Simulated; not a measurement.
# C2H4Cl2Br2, PBE with spin-orbit coupling: a self-consistent calculation at fixed positions

Program: an electronic-structure code (development build), plane waves with its own PAW datasets. The cell is a known structure type with other elements put in, at an estimated volume. It was generated, and needn't be a real material.

## Input

Lengths are in Å, energies in eV and positions fractional. Keys for the starting density, mixing and convergence are left out.

```yaml
crystal:
  lattice:
    - [7.51967, 0.0, 0.0]
    - [0.0, 4.608626, 0.0]
    - [-1.742827, 0.0, 5.299292]
  atoms:
    - { symbol: C, position: [0.1916, 0.8602, 0.3506] }
    - { symbol: C, position: [0.8084, 0.3602, 0.6494] }
    - { symbol: H, position: [0.15, 0.6089, 0.292] }
    - { symbol: H, position: [0.85, 0.1089, 0.708] }
    - { symbol: H, position: [0.265, 0.894, 0.572] }
    - { symbol: H, position: [0.735, 0.394, 0.428] }
    - { symbol: Cl, position: [0.3661, 0.9939, 0.1699] }
    - { symbol: Cl, position: [0.6339, 0.4939, 0.8301] }
    - { symbol: Br, position: [0.014, 0.0425, 0.2628] }
    - { symbol: Br, position: [0.986, 0.5425, 0.7372] }
kpoints:
  mp_grid: { grid: [3, 4, 4], shift: [0.0, 0.0, 0.0] }
magnetization:
  noncollinear: true
  spin_orbit: true
scf:
  occupations: { method: fermi_dirac }
hamiltonian:
  pseudopotentials: { kind: paw_fr }
  xc: pbe
basis:
  ecutwfc: 420
```

## Result

- Free energy: -8286.2259 eV per cell, -828.6226 eV per atom (its zero depends on the PAW datasets)
- Energy extrapolated to zero smearing: -8286.2259 eV per cell
- Valence electrons: 40
- k-points at the start of the run: 21
- Spin: spinor wavefunctions, with every site's spin moment under 0.01 μB

Electrons near each atom are the smooth valence density's integral over a sphere (radii in Å: C 1.06, H 0.66, Cl 1.28, Br 1.40). The spheres may overlap, only waves up to 11 Å⁻¹ are summed, and the values aren't ionic charges.

| Atom | Electrons |
|---|---|
| C 1 | 4.52 |
| C 2 | 4.52 |
| H 3 | 0.74 |
| H 4 | 0.74 |
| H 5 | 0.75 |
| H 6 | 0.75 |
| Cl 7 | 6.18 |
| Cl 8 | 6.18 |
| Br 9 | 6.95 |
| Br 10 | 6.95 |

Long-wave Fourier components of the smooth valence density, as its integral over the cell times exp(-iG·r), in electrons:

| h k l | d, Å | Re | Im |
|---|---|---|---|
| 1 0 0 | 7.143 | 6.90 | 0.00 |
| 0 0 1 | 5.299 | -1.24 | 0.00 |
| 1 0 -1 | 5.083 | 7.76 | 0.00 |
| 1 1 0 | 3.873 | 5.71 | -11.0 |
| 1 -1 0 | 3.873 | -5.71 | -11.0 |
| 1 0 1 | 3.734 | -15.9 | 0.00 |
| 2 0 0 | 3.572 | 0.63 | 0.00 |
| 2 0 -1 | 3.514 | 0.59 | 0.00 |
| 0 1 1 | 3.478 | 2.19 | -15.3 |
| 0 1 -1 | 3.478 | -2.19 | 15.3 |
| 1 1 -1 | 3.414 | -2.75 | 1.91 |
| 1 -1 -1 | 3.414 | 2.75 | 1.91 |
| 1 1 1 | 2.901 | -2.80 | -1.76 |
| 1 -1 1 | 2.901 | 2.80 | -1.76 |

This state isn't known to be the ground state.
